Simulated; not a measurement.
# AlSe3Lu, a composed functional: a self-consistent calculation at fixed positions

Program: an electronic-structure code (development build), plane waves with its own PAW datasets. The cell is a crystal's, with a point defect. It was generated, and needn't be a real material.

## Input

Lengths are in Å, energies in eV and positions fractional. Keys for the starting density, mixing and convergence are left out.

```yaml
crystal:
  lattice:
    - [4.766563, -0.001752, -0.022839]
    - [-0.001752, 4.74027, -0.004806]
    - [-0.022839, -0.004806, 4.753699]
  atoms:
    - { symbol: Al, position: [0.00384, 0.515515, 0.510079] }
    - { symbol: Se, position: [0.480221, 0.991117, 0.504105] }
    - { symbol: Se, position: [0.465554, 0.553007, 0.007487] }
    - { symbol: Lu, position: [0.988085, 0.037631, 0.980578] }
    - { symbol: Se, position: [0.504821, 0.445735, 0.47689] }
kpoints:
  mp_grid: { grid: [4, 4, 4], shift: [0.5, 0.0, 0.0] }
magnetization:
  spin_polarized: false
scf:
  occupations: { method: fermi_dirac }
  lower_state_search: "off"
hamiltonian:
  pseudopotentials: { kind: paw }
  xc: { exchange: { rpw86: 0.8, rpbe: 0.2 }, correlation: pbesol }
basis:
  ecutwfc: 420
```

## Result

- Free energy: -31861.7393 eV per cell, -6372.3479 eV per atom (its zero depends on the PAW datasets)
- Energy extrapolated to zero smearing: -31861.6749 eV per cell
- Valence electrons: 76
- k-points at the start of the run: 32
- Spin: not polarised

Electrons near each atom are the smooth valence density's integral over a sphere (radii in Å: Al 1.40, Se 1.40, Lu 1.40). The spheres may overlap, only waves up to 11 Å⁻¹ are summed, and the values aren't ionic charges.

| Atom | Electrons |
|---|---|
| Al 1 | 2.16 |
| Se 2 | 15.34 |
| Se 3 | 15.21 |
| Lu 4 | 22.67 |
| Se 5 | 15.77 |

Long-wave Fourier components of the smooth valence density, as its integral over the cell times exp(-iG·r), in electrons:

| h k l | d, Å | Re | Im |
|---|---|---|---|
| 1 0 0 | 4.766 | -17.6 | -2.66 |
| 0 0 1 | 4.753 | 5.82 | 0.46 |
| 0 1 0 | 4.740 | 6.74 | -4.04 |
| 1 0 -1 | 3.382 | 29.1 | -4.28 |
| 1 -1 0 | 3.362 | 25.6 | 6.60 |
| 0 1 -1 | 3.360 | 6.24 | -1.76 |
| 1 1 0 | 3.360 | 28.3 | -2.75 |
| 0 1 1 | 3.353 | 6.53 | 7.22 |
| 1 0 1 | 3.350 | 28.6 | 4.13 |
| 1 1 -1 | 2.754 | 26.1 | -4.84 |
| 1 -1 -1 | 2.752 | 26.0 | 14.9 |
| 1 -1 1 | 2.738 | 24.2 | 14.4 |
| 1 1 1 | 2.733 | 27.4 | -5.28 |
| 2 0 0 | 2.383 | 41.0 | 7.74 |

This state isn't known to be the ground state.
